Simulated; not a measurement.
# C6Sc2Al6, PBE: a self-consistent calculation at fixed positions

Program: an electronic-structure code (development build), plane waves with its own PAW datasets. The cell is a slab in vacuum. It was generated, and needn't be a real material.

## Input

Lengths are in Å, energies in eV and positions fractional. Keys for the starting density, mixing and convergence are left out.

```yaml
crystal:
  lattice:
    - [17.23308, 0.0, 0.0]
    - [-0.41733, -3.343902, 0.0]
    - [0.0, 0.0, 14.533714]
  atoms:
    - { symbol: C, position: [0.228175, 0.687395, 0.14907] }
    - { symbol: C, position: [0.735033, 0.937979, 0.123414] }
    - { symbol: C, position: [0.584897, 0.376674, 0.014509] }
    - { symbol: C, position: [0.063547, 0.091757, 0.186327] }
    - { symbol: C, position: [0.90482, 0.517847, 0.076661] }
    - { symbol: C, position: [0.404667, 0.769191, 0.05163] }
    - { symbol: Sc, position: [0.995502, 0.096769, 0.02786] }
    - { symbol: Sc, position: [0.479083, 0.306647, 0.13081] }
    - { symbol: Al, position: [0.110482, 0.646353, 0.122728] }
    - { symbol: Al, position: [0.611719, 0.864709, 0.094868] }
    - { symbol: Al, position: [0.347419, 0.754523, 0.176054] }
    - { symbol: Al, position: [0.850661, 0.9823, 0.138437] }
    - { symbol: Al, position: [0.740365, 0.445876, 0.051977] }
    - { symbol: Al, position: [0.243159, 0.695264, 0.015093] }
kpoints:
  mp_grid: { grid: [1, 5, 1], shift: [0.0, 0.5, 0.0] }
magnetization:
  spin_polarized: false
scf:
  occupations: { method: fermi_dirac }
  lower_state_search: "off"
hamiltonian:
  pseudopotentials: { kind: paw }
  xc: pbe
basis:
  ecutwfc: 420
```

## Result

- Free energy: -8983.4849 eV per cell, -641.6775 eV per atom (its zero depends on the PAW datasets)
- Energy extrapolated to zero smearing: -8983.3118 eV per cell
- Valence electrons: 64
- k-points at the start of the run: 3
- Spin: not polarised

Electrons near each atom are the smooth valence density's integral over a sphere (radii in Å: C 1.06, Sc 1.40, Al 1.40). The spheres may overlap, only waves up to 11 Å⁻¹ are summed, and the values aren't ionic charges.

| Atom | Electrons |
|---|---|
| C 1 | 3.55 |
| C 2 | 3.81 |
| C 3 | 3.40 |
| C 4 | 3.34 |
| C 5 | 3.55 |
| C 6 | 3.34 |
| Sc 7 | 9.47 |
| Sc 8 | 9.58 |
| Al 9 | 2.46 |
| Al 10 | 2.37 |
| Al 11 | 2.17 |
| Al 12 | 2.33 |
| Al 13 | 2.34 |
| Al 14 | 1.95 |

Long-wave Fourier components of the smooth valence density, as its integral over the cell times exp(-iG·r), in electrons:

| h k l | d, Å | Re | Im |
|---|---|---|---|
| 1 0 0 | 17.100 | 0.43 | -0.67 |
| 0 0 1 | 14.534 | 48.3 | -31.9 |
| 1 0 1 | 11.074 | -1.16 | 3.37 |
| 1 0 -1 | 11.074 | 3.21 | -0.16 |
| 2 0 0 | 8.550 | 14.0 | 1.61 |
| 2 0 1 | 7.370 | 13.2 | -3.33 |
| 2 0 -1 | 7.370 | 11.0 | 6.82 |
| 0 0 2 | 7.267 | 16.7 | -39.2 |
| 1 0 2 | 6.688 | 3.13 | 7.72 |
| 1 0 -2 | 6.688 | 3.13 | 1.77 |
| 3 0 0 | 5.700 | 1.74 | -2.59 |
| 2 0 2 | 5.537 | 10.8 | -5.52 |
| 2 0 -2 | 5.537 | 5.27 | 8.78 |
| 3 0 1 | 5.307 | -1.71 | 3.69 |

This state isn't known to be the ground state.
